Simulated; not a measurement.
# Ga14Cs2, PBE: a self-consistent calculation at fixed positions

Program: an electronic-structure code (development build), plane waves with its own PAW datasets. The cell matches entry 1525536 of the Crystallography Open Database, at 0.997 times its volume per atom.

## Input

Lengths are in Å, energies in eV and positions fractional. Keys for the starting density, mixing and convergence are left out.

```yaml
crystal:
  lattice:
    - [3.30631266, 1.90890111, 9.67088463]
    - [-3.30631266, 1.90890111, 9.67088463]
    - [0.0, -3.81780223, 9.67088463]
  atoms:
    - { symbol: Ga, position: [0.4602, 0.4602, 0.4602] }
    - { symbol: Ga, position: [0.5398, 0.5398, 0.5398] }
    - { symbol: Ga, position: [0.2174, 0.7974, 0.2174] }
    - { symbol: Ga, position: [0.2174, 0.2174, 0.7974] }
    - { symbol: Ga, position: [0.7974, 0.2174, 0.2174] }
    - { symbol: Ga, position: [0.7826, 0.2026, 0.7826] }
    - { symbol: Ga, position: [0.2026, 0.7826, 0.7826] }
    - { symbol: Ga, position: [0.7826, 0.7826, 0.2026] }
    - { symbol: Ga, position: [0.8118, 0.4268, 0.8118] }
    - { symbol: Ga, position: [0.8118, 0.8118, 0.4268] }
    - { symbol: Ga, position: [0.4268, 0.8118, 0.8118] }
    - { symbol: Ga, position: [0.1882, 0.5732, 0.1882] }
    - { symbol: Ga, position: [0.5732, 0.1882, 0.1882] }
    - { symbol: Ga, position: [0.1882, 0.1882, 0.5732] }
    - { symbol: Cs, position: [0.8047, 0.8047, 0.8047] }
    - { symbol: Cs, position: [0.1953, 0.1953, 0.1953] }
kpoints:
  mp_grid: { grid: [3, 3, 3], shift: [0.5, 0.5, 0.5] }
magnetization:
  spin_polarized: true
scf:
  occupations: { method: fermi_dirac, width: 0.0205 }
hamiltonian:
  pseudopotentials: { kind: paw }
  xc: pbe
basis:
  ecutwfc: 420
```

## Result

- Free energy: -64305.3243 eV per cell, -4019.0828 eV per atom (its zero depends on the PAW datasets)
- Energy extrapolated to zero smearing: -64305.3197 eV per cell
- Valence electrons: 200
- k-points at the start of the run: 6
- Spin: collinear, with every site's spin moment under 0.01 μB

Electrons near each atom are the smooth valence density's integral over a sphere (radii in Å: Ga 1.40, Cs 1.40). The spheres may overlap, only waves up to 11 Å⁻¹ are summed, and the values aren't ionic charges.

| Atom | Electrons |
|---|---|
| Ga 1 | 12.10 |
| Ga 2 | 12.10 |
| Ga 3 | 11.98 |
| Ga 4 | 11.98 |
| Ga 5 | 11.98 |
| Ga 6 | 11.98 |
| Ga 7 | 11.98 |
| Ga 8 | 11.98 |
| Ga 9 | 12.22 |
| Ga 10 | 12.22 |
| Ga 11 | 12.22 |
| Ga 12 | 12.22 |
| Ga 13 | 12.22 |
| Ga 14 | 12.22 |
| Cs 15 | 6.74 |
| Cs 16 | 6.74 |

Long-wave Fourier components of the smooth valence density, as its integral over the cell times exp(-iG·r), in electrons:

| h k l | d, Å | Re | Im |
|---|---|---|---|
| 1 1 1 | 9.671 | 47.5 | 0.00 |
| 0 1 0 | 5.618 | -5.21 | 0.00 |
| 1 0 0 | 5.618 | -5.21 | 0.00 |
| 0 0 1 | 5.618 | -5.21 | 0.00 |
| 0 1 1 | 5.327 | 22.1 | 0.00 |
| 1 0 1 | 5.327 | 22.1 | 0.00 |
| 1 1 0 | 5.327 | 22.1 | 0.00 |
| 2 2 2 | 4.835 | -4.56 | 0.00 |
| 1 2 1 | 4.495 | 0.54 | 0.00 |
| 2 1 1 | 4.495 | 0.54 | 0.00 |
| 1 1 2 | 4.495 | 0.54 | 0.00 |
| 2 2 1 | 4.076 | -26.6 | 0.00 |
| 1 2 2 | 4.076 | -26.6 | 0.00 |
| 2 1 2 | 4.076 | -26.6 | 0.00 |

This state isn't known to be the ground state.
